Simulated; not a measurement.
# Pd2Cu2Se10K2, PBE: a self-consistent calculation at fixed positions

Program: an electronic-structure code (development build), plane waves with its own PAW datasets. The cell is a slab in vacuum. It was generated, and needn't be a real material.

## Input

Lengths are in Å, energies in eV and positions fractional. Keys for the starting density, mixing and convergence are left out.

```yaml
crystal:
  lattice:
    - [9.632662, 0.0, 0.0]
    - [1.25632, 8.726376, 0.0]
    - [0.0, 0.0, 13.017306]
  atoms:
    - { symbol: Pd, position: [0.72666, 0.473953, 0.205957] }
    - { symbol: Pd, position: [0.450141, 0.47708, 0.033463] }
    - { symbol: Cu, position: [0.066049, 0.55647, 0.18117] }
    - { symbol: Cu, position: [0.444257, 0.346935, 0.263676] }
    - { symbol: Se, position: [0.241773, 0.622555, 0.042427] }
    - { symbol: Se, position: [0.721372, 0.321148, 0.049123] }
    - { symbol: Se, position: [0.204257, 0.907234, 0.032109] }
    - { symbol: Se, position: [0.723859, 0.099348, 0.058086] }
    - { symbol: Se, position: [0.41174, 0.571378, 0.316823] }
    - { symbol: Se, position: [0.114842, 0.309365, 0.128383] }
    - { symbol: Se, position: [0.850826, 0.689288, 0.136318] }
    - { symbol: Se, position: [0.371054, 0.254499, 0.094972] }
    - { symbol: Se, position: [0.720495, 0.172299, 0.290553] }
    - { symbol: Se, position: [0.153424, 0.630313, 0.337275] }
    - { symbol: K, position: [0.983061, 0.02604, 0.189576] }
    - { symbol: K, position: [0.491433, 0.910136, 0.212158] }
kpoints:
  mp_grid: { grid: [2, 2, 1], shift: [0.5, 0.0, 0.0] }
magnetization:
  spin_polarized: false
scf:
  occupations: { method: fermi_dirac }
  lower_state_search: "off"
hamiltonian:
  pseudopotentials: { kind: paw }
  xc: pbe
basis:
  ecutwfc: 420
```

## Result

- Free energy: -84960.5601 eV per cell, -5310.0350 eV per atom (its zero depends on the PAW datasets)
- Energy extrapolated to zero smearing: -84960.2961 eV per cell
- Valence electrons: 252
- k-points at the start of the run: 2
- Spin: not polarised

Electrons near each atom are the smooth valence density's integral over a sphere (radii in Å: Pd 1.40, Cu 1.40, Se 1.40, K 1.40). The spheres may overlap, only waves up to 11 Å⁻¹ are summed, and the values aren't ionic charges.

| Atom | Electrons |
|---|---|
| Pd 1 | 17.06 |
| Pd 2 | 17.37 |
| Cu 3 | 18.73 |
| Cu 4 | 18.60 |
| Se 5 | 15.07 |
| Se 6 | 15.50 |
| Se 7 | 14.80 |
| Se 8 | 15.42 |
| Se 9 | 15.12 |
| Se 10 | 14.95 |
| Se 11 | 14.93 |
| Se 12 | 15.00 |
| Se 13 | 14.77 |
| Se 14 | 14.85 |
| K 15 | 7.88 |
| K 16 | 7.79 |

Long-wave Fourier components of the smooth valence density, as the integral over the cell of the density times exp(-iG·r), in electrons:

| h k l | d, Å | Re | Im |
|---|---|---|---|
| 0 0 1 | 13.017 | 109 | -164 |
| 1 0 0 | 9.534 | -16.3 | -15.9 |
| 0 1 0 | 8.726 | -67.3 | -25.3 |
| 1 0 1 | 7.692 | -2.14 | 0.89 |
| 1 0 -1 | 7.692 | 2.01 | -12.1 |
| 0 1 1 | 7.248 | -31.3 | 32.5 |
| 0 1 -1 | 7.248 | 3.66 | -70.7 |
| 1 1 0 | 6.949 | 46.1 | 60.0 |
| 0 0 2 | 6.509 | -18.2 | -77.2 |
| 1 1 1 | 6.130 | 54.0 | -3.21 |
| 1 1 -1 | 6.130 | -27.3 | 25.0 |
| 1 -1 0 | 6.024 | -20.5 | -8.85 |
| 1 -1 1 | 5.467 | -7.49 | -3.22 |
| 1 -1 -1 | 5.467 | 3.41 | -26.8 |

This state isn't known to be the ground state.
